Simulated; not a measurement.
# Br4Be2SrO6GeTe, a composed functional: a self-consistent calculation at fixed positions

Program: an electronic-structure code (development build), plane waves with its own PAW datasets. The cell is a stack of two films. It was generated, and needn't be a real material.

## Input

Lengths are in Å, energies in eV and positions fractional. Keys for the starting density, mixing and convergence are left out.

```yaml
crystal:
  lattice:
    - [6.802426, -0.014686, 0.006161]
    - [-2.007472, 4.760358, 0.037935]
    - [0.008012, 0.073608, 8.995443]
  atoms:
    - { symbol: Br, position: [0.759247, 0.837911, 0.462909] }
    - { symbol: Br, position: [0.211039, 0.572619, 0.356875] }
    - { symbol: Br, position: [0.95997, 0.940671, 0.058973] }
    - { symbol: Br, position: [0.575265, 0.254663, 0.237668] }
    - { symbol: Be, position: [0.485856, 0.957633, 0.413477] }
    - { symbol: Be, position: [0.481187, 0.454838, 0.405825] }
    - { symbol: Sr, position: [0.626448, 0.806842, 0.777682] }
    - { symbol: O, position: [0.959766, 0.171394, 0.755752] }
    - { symbol: O, position: [0.05847, 0.71181, 0.662523] }
    - { symbol: O, position: [0.823568, 0.529668, 0.899965] }
    - { symbol: O, position: [0.188066, 0.894068, 0.906618] }
    - { symbol: O, position: [0.280227, 0.449697, 0.807415] }
    - { symbol: O, position: [0.435632, 0.086663, 0.657715] }
    - { symbol: Ge, position: [0.062013, 0.519237, 0.845051] }
    - { symbol: Te, position: [0.188532, 0.089174, 0.71688] }
kpoints:
  mp_grid: { grid: [3, 4, 2], shift: [0.5, 0.0, 0.0] }
magnetization:
  spin_polarized: false
scf:
  occupations: { method: fermi_dirac, width: 0.059 }
  lower_state_search: "off"
hamiltonian:
  pseudopotentials: { kind: paw }
  xc: { exchange: r2scan, correlation: pbe }
basis:
  ecutwfc: 500
```

## Result

- Free energy: -29617.6721 eV per cell, -1974.5115 eV per atom (its zero depends on the PAW datasets)
- Energy extrapolated to zero smearing: -29617.6436 eV per cell
- Valence electrons: 108
- k-points at the start of the run: 14
- Spin: not polarised

Electrons near each atom are the smooth valence density's integral over a sphere (radii in Å: Br 1.40, Be 1.31, Sr 1.40, O 0.95, Ge 1.40, Te 1.40). The spheres may overlap, only waves up to 11 Å⁻¹ are summed, and the values aren't ionic charges.

| Atom | Electrons |
|---|---|
| Br 1 | 6.22 |
| Br 2 | 6.17 |
| Br 3 | 6.08 |
| Br 4 | 6.22 |
| Be 5 | 1.97 |
| Be 6 | 2.01 |
| Sr 7 | 8.09 |
| O 8 | 5.99 |
| O 9 | 5.86 |
| O 10 | 5.74 |
| O 11 | 5.80 |
| O 12 | 6.00 |
| O 13 | 5.83 |
| Ge 14 | 15.15 |
| Te 15 | 15.73 |

Long-wave Fourier components of the smooth valence density, as its integral over the cell times exp(-iG·r), in electrons:

| h k l | d, Å | Re | Im |
|---|---|---|---|
| 0 0 1 | 8.995 | 5.16 | 45.2 |
| 1 0 0 | 6.262 | 19.9 | -16.2 |
| 1 0 1 | 5.159 | 30.2 | 19.5 |
| 1 0 -1 | 5.120 | -3.93 | -18.0 |
| 1 -1 0 | 4.795 | 0.39 | -6.18 |
| 0 1 0 | 4.755 | 3.56 | 4.92 |
| 0 0 2 | 4.497 | -28.8 | 16.5 |
| 1 -1 -1 | 4.250 | -4.59 | -4.29 |
| 0 1 1 | 4.233 | -8.66 | 4.32 |
| 1 -1 1 | 4.213 | -2.36 | -1.63 |
| 0 1 -1 | 4.176 | -7.25 | -2.74 |
| 1 0 2 | 3.667 | -0.05 | 20.5 |
| 1 0 -2 | 3.639 | -1.69 | 6.34 |
| 1 -1 -2 | 3.298 | 11.6 | 5.96 |

This state isn't known to be the ground state.
